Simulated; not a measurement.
# Mg8Sn2Sc2Pd4, PBE +U: a self-consistent calculation at fixed positions

Program: an electronic-structure code (development build), plane waves with its own PAW datasets. The cell is a stack of two films. It was generated, and needn't be a real material.

## Input

Lengths are in Å, energies in eV and positions fractional. Keys for the starting density, mixing and convergence are left out.

```yaml
crystal:
  lattice:
    - [4.883148, 0.044739, 0.055189]
    - [-0.035532, -3.837471, -0.019108]
    - [0.199872, 0.087131, 17.532482]
  atoms:
    - { symbol: Mg, position: [0.883993, 0.697203, 0.050939] }
    - { symbol: Mg, position: [0.899761, 0.268057, 0.195062] }
    - { symbol: Mg, position: [0.829412, 0.778493, 0.329729] }
    - { symbol: Mg, position: [0.836626, 0.245339, 0.477833] }
    - { symbol: Mg, position: [0.348735, 0.198915, 0.09851] }
    - { symbol: Mg, position: [0.379188, 0.793377, 0.254443] }
    - { symbol: Mg, position: [0.377515, 0.187387, 0.376261] }
    - { symbol: Mg, position: [0.330901, 0.745711, 0.522393] }
    - { symbol: Sn, position: [0.047747, 0.883082, 0.63649] }
    - { symbol: Sn, position: [0.557357, 0.451505, 0.844416] }
    - { symbol: Sc, position: [0.555024, 0.517291, 0.641312] }
    - { symbol: Sc, position: [0.077499, 0.98291, 0.827388] }
    - { symbol: Pd, position: [0.568831, 0.988975, 0.7349], spin: 1.0 }
    - { symbol: Pd, position: [0.094938, 0.446938, 0.928788], spin: 1.0 }
    - { symbol: Pd, position: [0.075215, 0.436603, 0.736545], spin: 1.0 }
    - { symbol: Pd, position: [0.591544, 0.854676, 0.936475], spin: 1.0 }
kpoints:
  mp_grid: { grid: [4, 5, 1], shift: [0.0, 0.5, 0.5] }
magnetization:
  spin_polarized: true
scf:
  occupations: { method: gaussian, width: 0.0348 }
hamiltonian:
  pseudopotentials: { kind: paw }
  xc: pbe
  hubbard:
    projectors: all-electron-ortho-atomic
    sites: [{ species: Pd, l: d, u: 1.71, j: 0.7 }]
basis:
  ecutwfc: 420
```

## Result

- Free energy: -59600.5410 eV per cell, -3725.0338 eV per atom (its zero depends on the PAW datasets)
- Energy extrapolated to zero smearing: -59600.5361 eV per cell
- Valence electrons: 202
- k-points at the start of the run: 11
- Spin: collinear, with every site's spin moment under 0.01 μB

Electrons near each atom are the smooth valence density's integral over a sphere (radii in Å: Mg 1.40, Sn 1.40, Sc 1.40, Pd 1.40). The spheres may overlap, only waves up to 11 Å⁻¹ are summed, and the values aren't ionic charges.

| Atom | Electrons |
|---|---|
| Mg 1 | 8.98 |
| Mg 2 | 8.89 |
| Mg 3 | 8.97 |
| Mg 4 | 8.86 |
| Mg 5 | 8.82 |
| Mg 6 | 8.99 |
| Mg 7 | 8.96 |
| Mg 8 | 9.13 |
| Sn 9 | 12.57 |
| Sn 10 | 12.70 |
| Sc 11 | 9.83 |
| Sc 12 | 9.91 |
| Pd 13 | 17.56 |
| Pd 14 | 17.38 |
| Pd 15 | 17.64 |
| Pd 16 | 17.52 |

Long-wave Fourier components of the smooth valence density, as its integral over the cell times exp(-iG·r), in electrons:

| h k l | d, Å | Re | Im |
|---|---|---|---|
| 0 0 1 | 17.529 | 15.3 | 46.1 |
| 0 0 2 | 8.764 | -18.3 | 14.4 |
| 0 0 3 | 5.843 | 9.91 | 3.63 |
| 1 0 0 | 4.882 | -0.39 | -2.01 |
| 1 0 1 | 4.730 | 4.99 | 3.04 |
| 1 0 -1 | 4.675 | -0.27 | 2.68 |
| 0 0 4 | 4.382 | 3.37 | 17.4 |
| 1 0 2 | 4.306 | -2.66 | -7.02 |
| 1 0 -2 | 4.224 | 4.99 | 10.1 |
| 0 1 0 | 3.837 | -0.03 | 7.60 |
| 1 0 3 | 3.788 | 1.67 | 2.47 |
| 0 1 -1 | 3.756 | -5.38 | 7.81 |
| 0 1 1 | 3.741 | -13.5 | -8.19 |
| 1 0 -3 | 3.705 | -1.54 | 6.68 |

This state isn't known to be the ground state.
